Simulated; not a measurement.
# GeLiAl, PBE0 with spin-orbit coupling: a self-consistent calculation at fixed positions

Program: an electronic-structure code (development build), plane waves with its own PAW datasets. The cell is strained, with displaced atoms. It was generated, and needn't be a real material.

## Input

Lengths are in Å, energies in eV and positions fractional. Keys for the starting density, mixing and convergence are left out.

```yaml
crystal:
  lattice:
    - [0.029323, 3.018558, 3.035625]
    - [3.072505, 0.01054, 3.054408]
    - [3.029141, 2.993978, 0.053904]
  atoms:
    - { symbol: Ge, position: [0.515676, 0.452765, 0.541218] }
    - { symbol: Li, position: [0.886887, 0.752974, 0.732356] }
    - { symbol: Al, position: [0.246329, 0.210756, 0.247033] }
kpoints:
  mp_grid: { grid: [3, 3, 3], shift: [0, 0, 0] }
magnetization:
  noncollinear: true
  spin_orbit: true
scf:
  occupations: { method: fermi_dirac }
hamiltonian:
  pseudopotentials: { kind: paw_fr }
  xc: pbe0
basis:
  ecutwfc: 420
```

## Result

The hybrid ran on the mesh above. Its free energy and density were then corrected to a 5×5×5 mesh, by adding the change that a PBE run showed between the two meshes.

- Free energy: -5038.2523 eV per cell, -1679.4174 eV per atom (its zero depends on the PAW datasets)
- Valence electrons: 20
- k-points at the start of the run: 14
- Spin: spinor wavefunctions, with every site's spin moment under 0.01 μB

Electrons near each atom are the smooth valence density's integral over a sphere (radii in Å: Ge 1.40, Li 1.40, Al 1.40). The spheres may overlap, only waves up to 11 Å⁻¹ are summed, and the values aren't ionic charges.

| Atom | Electrons |
|---|---|
| Ge 1 | 13.20 |
| Li 2 | 3.05 |
| Al 3 | 2.07 |

Long-wave Fourier components of the smooth valence density, as the integral over the cell of the density times exp(-iG·r), in electrons:

| h k l | d, Å | Re | Im |
|---|---|---|---|
| 1 1 1 | 3.521 | -12.2 | -0.02 |
| 0 1 0 | 3.505 | -9.90 | -1.91 |
| 1 0 0 | 3.476 | -8.97 | 1.47 |
| 0 0 1 | 3.438 | -10.4 | 3.90 |
| 0 1 1 | 3.035 | 7.46 | 0.06 |
| 1 1 0 | 3.017 | 7.97 | 3.26 |
| 1 0 1 | 3.001 | 7.30 | -2.15 |
| 1 2 1 | 2.166 | 8.57 | 0.69 |
| 2 1 1 | 2.140 | 7.37 | -2.73 |
| 1 -1 0 | 2.139 | 7.94 | -4.01 |
| 1 1 2 | 2.129 | 8.41 | -3.35 |
| 0 1 -1 | 2.115 | 7.81 | 3.76 |
| 1 0 -1 | 2.115 | 8.13 | -0.04 |
| 0 2 1 | 1.840 | -6.16 | -3.74 |

This state isn't known to be the ground state.
